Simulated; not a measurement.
# O3CoNd, PBE: a self-consistent calculation at fixed positions

Program: an electronic-structure code (development build), plane waves with its own PAW datasets. The cell is strained, with displaced atoms. It was generated, and needn't be a real material.

## Input

Lengths are in Å, energies in eV and positions fractional. Keys for the starting density, mixing and convergence are left out.

```yaml
crystal:
  lattice:
    - [3.88729, 0.024776, 0.096176]
    - [0.024776, 3.850389, 0.078815]
    - [0.096176, 0.078815, 3.791715]
  atoms:
    - { symbol: O, position: [0.501388, 0.506624, 0.996321] }
    - { symbol: O, position: [0.005861, 0.502928, 0.499531] }
    - { symbol: O, position: [0.515759, 0.998957, 0.49861] }
    - { symbol: Co, position: [0.50012, 0.495474, 0.507392] }
    - { symbol: Nd, position: [0.010276, 0.99383, 0.995774] }
kpoints:
  mp_grid: { grid: [5, 5, 5], shift: [0.0, 0.5, 0.5] }
magnetization:
  spin_polarized: false
scf:
  occupations: { method: fermi_dirac }
  lower_state_search: "off"
hamiltonian:
  pseudopotentials: { kind: paw }
  xc: pbe
basis:
  ecutwfc: 420
```

## Result

- Free energy: -14160.6589 eV per cell, -2832.1318 eV per atom (its zero depends on the PAW datasets)
- Energy extrapolated to zero smearing: -14160.3405 eV per cell
- Valence electrons: 49
- k-points at the start of the run: 63
- Spin: not polarised

Electrons near each atom are the smooth valence density's integral over a sphere (radii in Å: O 0.95, Co 1.39, Nd 1.40). The spheres may overlap, only waves up to 11 Å⁻¹ are summed, and the values aren't ionic charges.

| Atom | Electrons |
|---|---|
| O 1 | 5.67 |
| O 2 | 5.65 |
| O 3 | 5.66 |
| Co 4 | 17.81 |
| Nd 5 | 11.34 |

Long-wave Fourier components of the smooth valence density, as the integral over the cell of the density times exp(-iG·r), in electrons:

| h k l | d, Å | Re | Im |
|---|---|---|---|
| 1 0 0 | 3.883 | -10.4 | -0.18 |
| 0 1 0 | 3.848 | -10.5 | 0.28 |
| 0 0 1 | 3.786 | -10.5 | 0.92 |
| 1 0 1 | 2.781 | 13.6 | -1.10 |
| 0 1 1 | 2.755 | 13.5 | 0.12 |
| 1 1 0 | 2.749 | 13.5 | 0.60 |
| 1 -1 0 | 2.718 | 13.3 | -0.28 |
| 1 0 -1 | 2.646 | 13.0 | -0.11 |
| 0 1 -1 | 2.645 | 13.0 | 1.14 |
| 1 1 1 | 2.296 | 4.37 | -0.39 |
| 1 -1 1 | 2.214 | 3.91 | 0.29 |
| 1 -1 -1 | 2.202 | 3.78 | -1.13 |
| 1 1 -1 | 2.159 | 3.57 | -1.75 |
| 2 0 0 | 1.942 | 20.7 | -1.21 |

This state isn't known to be the ground state. Spin polarisation was switched off, and a magnetic state may lie much lower.
